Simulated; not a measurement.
# CrF4, PBE: a self-consistent calculation at fixed positions

Program: an electronic-structure code (development build), plane waves with its own PAW datasets. The system is an isolated atom, molecule or cluster in a periodic box.

## Input

Lengths are in Å, energies in eV and positions fractional. Keys for the starting density, mixing and convergence are left out.

```yaml
crystal:
  lattice:
    - [12.018083, 0.0, 0.0]
    - [0.0, 11.715849, 0.0]
    - [0.0, 0.0, 11.800199]
  atoms:
    - { symbol: Cr, position: [0.478119446, 0.465641409, 0.471249528], spin: 3 }
    - { symbol: F, position: [0.447036043, 0.60738527, 0.477702716] }
    - { symbol: F, position: [0.382741134, 0.39261473, 0.389808233] }
    - { symbol: F, position: [0.487658814, 0.403622114, 0.610191767] }
    - { symbol: F, position: [0.617258866, 0.448096985, 0.405275722] }
kpoints:
  mp_grid: { grid: [1, 1, 1], shift: [0.0, 0.0, 0.0] }
magnetization:
  spin_polarized: true
scf:
  occupations: { method: fermi_dirac }
hamiltonian:
  pseudopotentials: { kind: paw }
  xc: pbe
basis:
  ecutwfc: 420
```

## Result

- Free energy: -6611.6785 eV per cell, -1322.3357 eV per atom (its zero depends on the PAW datasets)
- Energy extrapolated to zero smearing: -6611.6780 eV per cell
- Valence electrons: 42
- k-points at the start of the run: 1
- Spin: collinear
- Total spin moment of the cell: about 2.0 μB

Electrons near each atom are the smooth valence density's integral over a sphere (radii in Å: Cr 1.40, F 0.96). The spheres may overlap, only waves up to 11 Å⁻¹ are summed, and the values aren't ionic charges. The spin moments are the program's own, from other spheres that don't overlap.

| Atom | Electrons | Spin moment, μB |
|---|---|---|
| Cr 1 | 14.94 | 1.45 |
| F 2 | 6.69 | 0.04 |
| F 3 | 6.67 | 0.04 |
| F 4 | 6.64 | 0.03 |
| F 5 | 6.61 | 0.03 |

Long-wave Fourier components of the smooth valence density, as its integral over the cell times exp(-iG·r), in electrons:

| h k l | d, Å | Re | Im |
|---|---|---|---|
| 1 0 0 | 12.018 | -36.9 | -4.56 |
| 0 0 1 | 11.800 | -36.3 | -7.25 |
| 0 1 0 | 11.716 | -36.0 | -9.06 |
| 1 0 1 | 8.420 | 31.5 | 8.89 |
| 1 0 -1 | 8.420 | 32.8 | -0.84 |
| 1 1 0 | 8.389 | 31.1 | 10.4 |
| 1 -1 0 | 8.389 | 32.4 | -4.30 |
| 0 1 1 | 8.314 | 29.9 | 13.0 |
| 0 1 -1 | 8.314 | 32.6 | 0.12 |
| 1 1 1 | 6.837 | -27.2 | -11.8 |
| 1 1 -1 | 6.837 | -28.0 | -4.32 |
| 1 -1 1 | 6.837 | -28.2 | -2.58 |
| 1 -1 -1 | 6.837 | -27.7 | 7.63 |
| 2 0 0 | 6.009 | 24.5 | 8.32 |

This state isn't known to be the ground state.
